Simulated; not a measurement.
# Ce3TlNa3SO4F, PBE: a self-consistent calculation at fixed positions

Program: an electronic-structure code (development build), plane waves with its own PAW datasets. The cell is a stack of two films. It was generated, and needn't be a real material.

## Input

Lengths are in Å, energies in eV and positions fractional. Keys for the starting density, mixing and convergence are left out.

```yaml
crystal:
  lattice:
    - [5.08538, 0.017171, -0.024109]
    - [-0.0957, -5.095931, 0.000963]
    - [-0.049505, -0.001213, 10.439182]
  atoms:
    - { symbol: Ce, position: [0.610295, 0.287267, 0.389266] }
    - { symbol: Ce, position: [0.093796, 0.294945, 0.12878] }
    - { symbol: Ce, position: [0.118403, 0.752447, 0.390259] }
    - { symbol: Tl, position: [0.631672, 0.783423, 0.119337] }
    - { symbol: Na, position: [0.966488, 0.867985, 0.820811] }
    - { symbol: Na, position: [0.467664, 0.8739, 0.607081] }
    - { symbol: Na, position: [0.457647, 0.375761, 0.835868] }
    - { symbol: S, position: [0.454738, 0.881825, 0.815618] }
    - { symbol: O, position: [0.3178, 0.688344, 0.736659] }
    - { symbol: O, position: [0.287705, 0.01627, 0.898499] }
    - { symbol: O, position: [0.6465, 0.027609, 0.742754] }
    - { symbol: O, position: [0.638268, 0.687846, 0.916043] }
    - { symbol: F, position: [0.981434, 0.373929, 0.597862] }
kpoints:
  mp_grid: { grid: [4, 4, 2], shift: [0.5, 0.0, 0.5] }
magnetization:
  spin_polarized: false
scf:
  occupations: { method: fermi_dirac }
  lower_state_search: "off"
hamiltonian:
  pseudopotentials: { kind: paw }
  xc: pbe
basis:
  ecutwfc: 420
```

## Result

- Free energy: -39603.7794 eV per cell, -3046.4446 eV per atom (its zero depends on the PAW datasets)
- Energy extrapolated to zero smearing: -39603.2862 eV per cell
- Valence electrons: 113
- k-points at the start of the run: 16
- Spin: not polarised

Electrons near each atom are the smooth valence density's integral over a sphere (radii in Å: Ce 1.40, Tl 1.40, Na 1.40, S 1.32, O 0.95, F 0.96). The spheres may overlap, only waves up to 11 Å⁻¹ are summed, and the values aren't ionic charges.

| Atom | Electrons |
|---|---|
| Ce 1 | 9.32 |
| Ce 2 | 9.29 |
| Ce 3 | 9.34 |
| Tl 4 | 11.35 |
| Na 5 | 9.06 |
| Na 6 | 9.64 |
| Na 7 | 8.97 |
| S 8 | 10.32 |
| O 9 | 6.08 |
| O 10 | 6.08 |
| O 11 | 6.08 |
| O 12 | 5.77 |
| F 13 | 6.61 |

Long-wave Fourier components of the smooth valence density, as its integral over the cell times exp(-iG·r), in electrons:

| h k l | d, Å | Re | Im |
|---|---|---|---|
| 0 0 1 | 10.439 | 6.60 | 17.3 |
| 0 0 2 | 5.219 | -10.9 | 8.69 |
| 0 1 0 | 5.096 | 8.31 | 15.0 |
| 1 0 0 | 5.084 | -15.8 | -1.44 |
| 1 0 -1 | 4.588 | -10.3 | 13.8 |
| 0 1 1 | 4.580 | -4.77 | 15.3 |
| 0 1 -1 | 4.579 | 12.3 | -4.45 |
| 1 0 1 | 4.554 | -0.34 | -9.63 |
| 1 0 -2 | 3.659 | -0.67 | 6.58 |
| 0 1 2 | 3.646 | -5.81 | -1.56 |
| 0 1 -2 | 3.646 | -3.88 | -4.75 |
| 1 -1 0 | 3.639 | -4.37 | 7.78 |
| 1 0 2 | 3.625 | 7.87 | -2.56 |
| 1 1 0 | 3.560 | -6.04 | -6.03 |

This state isn't known to be the ground state.
